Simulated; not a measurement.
# Br2O2Sc2, r2SCAN: a self-consistent calculation at fixed positions

Program: an electronic-structure code (development build), plane waves with its own PAW datasets. The cell is disordered. It was generated, and needn't be a real material.

## Input

Lengths are in Å, energies in eV and positions fractional. Keys for the starting density, mixing and convergence are left out.

```yaml
crystal:
  lattice:
    - [6.25405, 0.797276, -0.007398]
    - [1.020321, 5.142745, 0.651444]
    - [0.363496, -0.686529, 4.124801]
  atoms:
    - { symbol: Br, position: [0.584345, 0.08715, 0.413034] }
    - { symbol: Br, position: [0.039964, 0.64052, 0.478735] }
    - { symbol: O, position: [0.310386, 0.867689, 0.456032] }
    - { symbol: O, position: [0.74757, 0.455659, 0.410119] }
    - { symbol: Sc, position: [0.46102, 0.537079, 0.936549] }
    - { symbol: Sc, position: [0.012867, 0.150102, 0.924584] }
kpoints:
  mp_grid: { grid: [3, 4, 4], shift: [0.5, 0.5, 0.5] }
magnetization:
  spin_polarized: false
scf:
  occupations: { method: gaussian, width: 0.0669 }
  lower_state_search: "off"
hamiltonian:
  pseudopotentials: { kind: paw }
  xc: r2scan
basis:
  ecutwfc: 500
```

## Result

- Free energy: -11002.5830 eV per cell, -1833.7638 eV per atom (its zero depends on the PAW datasets)
- Energy extrapolated to zero smearing: -11002.5758 eV per cell
- Valence electrons: 48
- k-points at the start of the run: 24
- Spin: not polarised

Electrons near each atom are the smooth valence density's integral over a sphere (radii in Å: Br 1.40, O 0.95, Sc 1.40). The spheres may overlap, only waves up to 11 Å⁻¹ are summed, and the values aren't ionic charges.

| Atom | Electrons |
|---|---|
| Br 1 | 6.02 |
| Br 2 | 6.04 |
| O 3 | 5.44 |
| O 4 | 5.45 |
| Sc 5 | 9.08 |
| Sc 6 | 9.08 |

Long-wave Fourier components of the smooth valence density, as the integral over the cell of the density times exp(-iG·r), in electrons:

| h k l | d, Å | Re | Im |
|---|---|---|---|
| 1 0 0 | 5.968 | -1.43 | -1.04 |
| 0 1 0 | 5.010 | -3.76 | -1.12 |
| 1 1 0 | 4.626 | 12.0 | -8.26 |
| 0 0 1 | 4.185 | -3.72 | -0.61 |
| 1 0 1 | 3.553 | 4.15 | -0.17 |
| 1 -1 0 | 3.350 | -1.54 | -0.24 |
| 1 0 -1 | 3.312 | -2.05 | -4.49 |
| 0 1 -1 | 3.283 | -3.58 | -6.41 |
| 0 1 1 | 3.145 | -0.41 | -6.75 |
| 1 1 1 | 3.131 | 9.15 | 1.57 |
| 1 1 -1 | 3.077 | 7.55 | -5.68 |
| 2 1 0 | 3.018 | -4.12 | -6.16 |
| 2 0 0 | 2.984 | 7.54 | 1.01 |
| 1 -1 1 | 2.711 | 10.5 | 19.0 |

This state isn't known to be the ground state.
